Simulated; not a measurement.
# PdF5Y, r2SCAN with spin-orbit coupling: a self-consistent calculation at fixed positions

Program: an electronic-structure code (development build), plane waves with its own PAW datasets. The cell is a crystal's, with a point defect. It was generated, and needn't be a real material.

## Input

Lengths are in Å, energies in eV and positions fractional. Keys for the starting density, mixing and convergence are left out.

```yaml
crystal:
  lattice:
    - [3.458978, 1.992115, 2.270705]
    - [-3.466709, 1.996614, 2.278527]
    - [3.0e-05, -3.986691, 2.272831]
  atoms:
    - { symbol: Pd, position: [0.008197, 0.997161, 0.998424], spin: 1, spin_axis: [1.0e-05, -0.86874, 0.49527] }
    - { symbol: F, position: [0.23615, 0.321587, 0.929998] }
    - { symbol: F, position: [0.937568, 0.241681, 0.315931] }
    - { symbol: F, position: [0.765389, 0.670954, 0.064869] }
    - { symbol: F, position: [0.063666, 0.764739, 0.677324] }
    - { symbol: F, position: [0.681098, 0.071372, 0.75724] }
    - { symbol: "Y", position: [0.501422, 0.501023, 0.503304] }
kpoints:
  mp_grid: { grid: [4, 4, 4], shift: [0.5, 0.0, 0.5] }
magnetization:
  noncollinear: true
  spin_orbit: true
scf:
  occupations: { method: gaussian, width: 0.0302 }
hamiltonian:
  pseudopotentials: { kind: paw_fr }
  xc: r2scan
basis:
  ecutwfc: 500
```

## Result

- Free energy: -14883.1557 eV per cell, -2126.1651 eV per atom (its zero depends on the PAW datasets)
- Energy extrapolated to zero smearing: -14883.1557 eV per cell
- Valence electrons: 64
- k-points at the start of the run: 64
- Spin: spinor wavefunctions, with every site's spin moment under 0.01 μB

Electrons near each atom are the smooth valence density's integral over a sphere (radii in Å: Pd 1.40, F 0.96, Y 1.40). The spheres may overlap, only waves up to 11 Å⁻¹ are summed, and the values aren't ionic charges.

| Atom | Electrons |
|---|---|
| Pd 1 | 19.19 |
| F 2 | 6.83 |
| F 3 | 6.82 |
| F 4 | 6.81 |
| F 5 | 6.85 |
| F 6 | 6.83 |
| Y 7 | 8.37 |

Long-wave Fourier components of the smooth valence density, as its integral over the cell times exp(-iG·r), in electrons:

| h k l | d, Å | Re | Im |
|---|---|---|---|
| 0 1 0 | 4.509 | 8.23 | -2.61 |
| 1 0 0 | 4.498 | 17.4 | 4.95 |
| 0 0 1 | 4.496 | 13.8 | 6.65 |
| 1 -1 0 | 3.463 | 20.0 | 2.36 |
| 0 1 -1 | 3.458 | 17.2 | -5.58 |
| 1 0 -1 | 3.454 | 11.3 | 2.28 |
| 0 1 1 | 2.966 | 8.38 | 4.93 |
| 1 1 0 | 2.964 | 11.3 | 4.63 |
| 1 0 1 | 2.962 | 16.1 | -2.82 |
| 1 -1 -1 | 2.744 | 12.0 | 2.79 |
| 1 -1 1 | 2.743 | 18.3 | -4.21 |
| 1 1 -1 | 2.740 | 10.6 | -0.66 |
| 1 1 1 | 2.274 | -17.5 | -0.20 |
| 0 2 0 | 2.255 | 1.14 | -3.08 |

This state isn't known to be the ground state.
